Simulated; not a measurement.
# Ag2SnLi, a composed functional: a self-consistent calculation at fixed positions

Program: an electronic-structure code (development build), plane waves with its own PAW datasets. The cell is a slab in vacuum. It was generated, and needn't be a real material.

## Input

Lengths are in Å, energies in eV and positions fractional. Keys for the starting density, mixing and convergence are left out.

```yaml
crystal:
  lattice:
    - [4.698235, 0.0, 0.0]
    - [2.370036, 4.060433, 0.0]
    - [0.0, 0.0, 19.62307969]
  atoms:
    - { symbol: Ag, position: [0.536053, 0.522161, 0.5668366] }
    - { symbol: Ag, position: [0.852288, 0.894316, 0.46862858] }
    - { symbol: Sn, position: [0.572181, 0.519968, 0.4331634] }
    - { symbol: Li, position: [0.239416, 0.209919, 0.52812416] }
kpoints:
  mp_grid: { grid: [5, 5, 1], shift: [0.5, 0.5, 0.0] }
magnetization:
  spin_polarized: false
scf:
  occupations: { method: fermi_dirac, width: 0.1379 }
  lower_state_search: "off"
hamiltonian:
  pseudopotentials: { kind: paw }
  xc: { exchange: r2scan, correlation: pbesol }
efield:
  axis: 3
  dipole_correction: true
  amplitude: -0.136
basis:
  ecutwfc: 500
```

## Result

- Free energy: -21476.3643 eV per cell, -5369.0911 eV per atom (its zero depends on the PAW datasets)
- Energy extrapolated to zero smearing: -21476.3226 eV per cell
- Valence electrons: 55
- k-points at the start of the run: 13
- Spin: not polarised

Electrons near each atom are the smooth valence density's integral over a sphere (radii in Å: Ag 1.40, Sn 1.40, Li 1.40). The spheres may overlap, only waves up to 11 Å⁻¹ are summed, and the values aren't ionic charges.

| Atom | Electrons |
|---|---|
| Ag 1 | 18.03 |
| Ag 2 | 18.08 |
| Sn 3 | 12.21 |
| Li 4 | 2.57 |

Long-wave Fourier components of the smooth valence density, as its integral over the cell times exp(-iG·r), in electrons:

| h k l | d, Å | Re | Im |
|---|---|---|---|
| 0 0 1 | 19.623 | -51.1 | -1.13 |
| 0 0 2 | 9.812 | 40.4 | 2.30 |
| 0 0 3 | 6.541 | -25.7 | -3.54 |
| 0 0 4 | 4.906 | 10.3 | 4.91 |
| 1 1 0 | 4.076 | 20.2 | 3.54 |
| 0 1 0 | 4.060 | -12.5 | 10.6 |
| 1 0 0 | 4.058 | -14.5 | 17.7 |
| 1 1 1 | 3.991 | -15.1 | -2.16 |
| 1 1 -1 | 3.991 | -21.0 | -6.18 |
| 0 1 1 | 3.976 | 12.2 | -14.2 |
| 0 1 -1 | 3.976 | 8.66 | -5.84 |
| 1 0 1 | 3.974 | 15.6 | -20.6 |
| 1 0 -1 | 3.974 | 9.46 | -12.7 |
| 0 0 5 | 3.925 | 2.86 | -6.42 |

This state isn't known to be the ground state.
